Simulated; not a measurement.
# Te2Ni2Lu7, a composed functional +U: a self-consistent calculation at fixed positions

Program: an electronic-structure code (development build), plane waves with its own PAW datasets. The cell matches entry 4344165 of the Crystallography Open Database, at 0.971 times its volume per atom.

## Input

Lengths are in Å, energies in eV and positions fractional. Keys for the starting density, mixing and convergence are left out.

```yaml
crystal:
  lattice:
    - [-1.88999013, 7.47003879, 4.64290194]
    - [1.88999013, -7.47003879, 4.64290194]
    - [1.88999013, 7.47003879, -4.64290194]
  atoms:
    - { symbol: Te, position: [0.3389, 0.3389, 0.0] }
    - { symbol: Ni, position: [0.3048, 0.0684, 0.2364] }
    - { symbol: Ni, position: [0.832, 0.0684, 0.7636] }
    - { symbol: Te, position: [0.7335, 0.2335, 0.5] }
    - { symbol: Lu, position: [0.0855, 0.7312, 0.3543] }
    - { symbol: Lu, position: [0.3769, 0.7312, 0.6457] }
    - { symbol: Lu, position: [0.0, 0.0, 0.0] }
    - { symbol: Lu, position: [0.716, 0.5823, 0.1337] }
    - { symbol: Lu, position: [0.4486, 0.5823, 0.8663] }
    - { symbol: Lu, position: [0.6907, 0.376, 0.3147] }
    - { symbol: Lu, position: [0.0613, 0.376, 0.6853] }
kpoints:
  mp_grid: { grid: [3, 5, 5], shift: [0.0, 0.5, 0.5] }
magnetization:
  spin_polarized: false
scf:
  occupations: { method: fermi_dirac }
  lower_state_search: "off"
hamiltonian:
  pseudopotentials: { kind: paw }
  xc: { exchange: { rpbe: 0.23, pbe: 0.77 }, correlation: vwn5 }
  hubbard:
    projectors: all-electron-ortho-atomic
    sites: [{ species: Ni, l: d, u_eff: 6.56 }]
basis:
  ecutwfc: 420
```

## Result

- Free energy: -129560.1801 eV per cell, -11778.1982 eV per atom (its zero depends on the PAW datasets)
- Energy extrapolated to zero smearing: -129560.0369 eV per cell
- Valence electrons: 243
- k-points at the start of the run: 38
- Spin: not polarised

Electrons near each atom are the smooth valence density's integral over a sphere (radii in Å: Te 1.40, Ni 1.38, Lu 1.40). The spheres may overlap, only waves up to 11 Å⁻¹ are summed, and the values aren't ionic charges.

| Atom | Electrons |
|---|---|
| Te 1 | 14.43 |
| Ni 2 | 17.88 |
| Ni 3 | 17.87 |
| Te 4 | 14.39 |
| Lu 5 | 22.89 |
| Lu 6 | 22.89 |
| Lu 7 | 22.83 |
| Lu 8 | 22.94 |
| Lu 9 | 22.94 |
| Lu 10 | 22.96 |
| Lu 11 | 22.96 |

Eigenvalues of the Hubbard occupation matrices (for one spin):

- Ni 2 3d: 0.88 0.91 0.92 0.92 0.92
- Ni 3 3d: 0.88 0.91 0.92 0.92 0.92

Long-wave Fourier components of the smooth valence density, as its integral over the cell times exp(-iG·r), in electrons:

| h k l | d, Å | Re | Im |
|---|---|---|---|
| 0 1 -1 | 7.887 | 6.23 | 1.02 |
| 1 0 0 | 7.887 | 6.23 | 1.02 |
| 1 -1 1 | 7.470 | -30.7 | 0.00 |
| 1 1 -1 | 4.643 | 5.38 | -19.6 |
| 1 -2 2 | 4.389 | 2.54 | 0.90 |
| 2 -1 1 | 4.389 | 2.54 | -0.90 |
| 0 2 -2 | 3.943 | -9.08 | 9.94 |
| 2 0 0 | 3.943 | -9.08 | 9.94 |
| 2 -2 2 | 3.735 | -2.98 | 0.00 |
| 1 -1 0 | 3.664 | 8.70 | 0.00 |
| 0 0 1 | 3.664 | 8.70 | 0.00 |
| 0 1 0 | 3.501 | -22.5 | -2.65 |
| 1 0 -1 | 3.501 | -22.5 | -2.65 |
| 1 -2 1 | 3.170 | 9.74 | 0.45 |

This state isn't known to be the ground state.
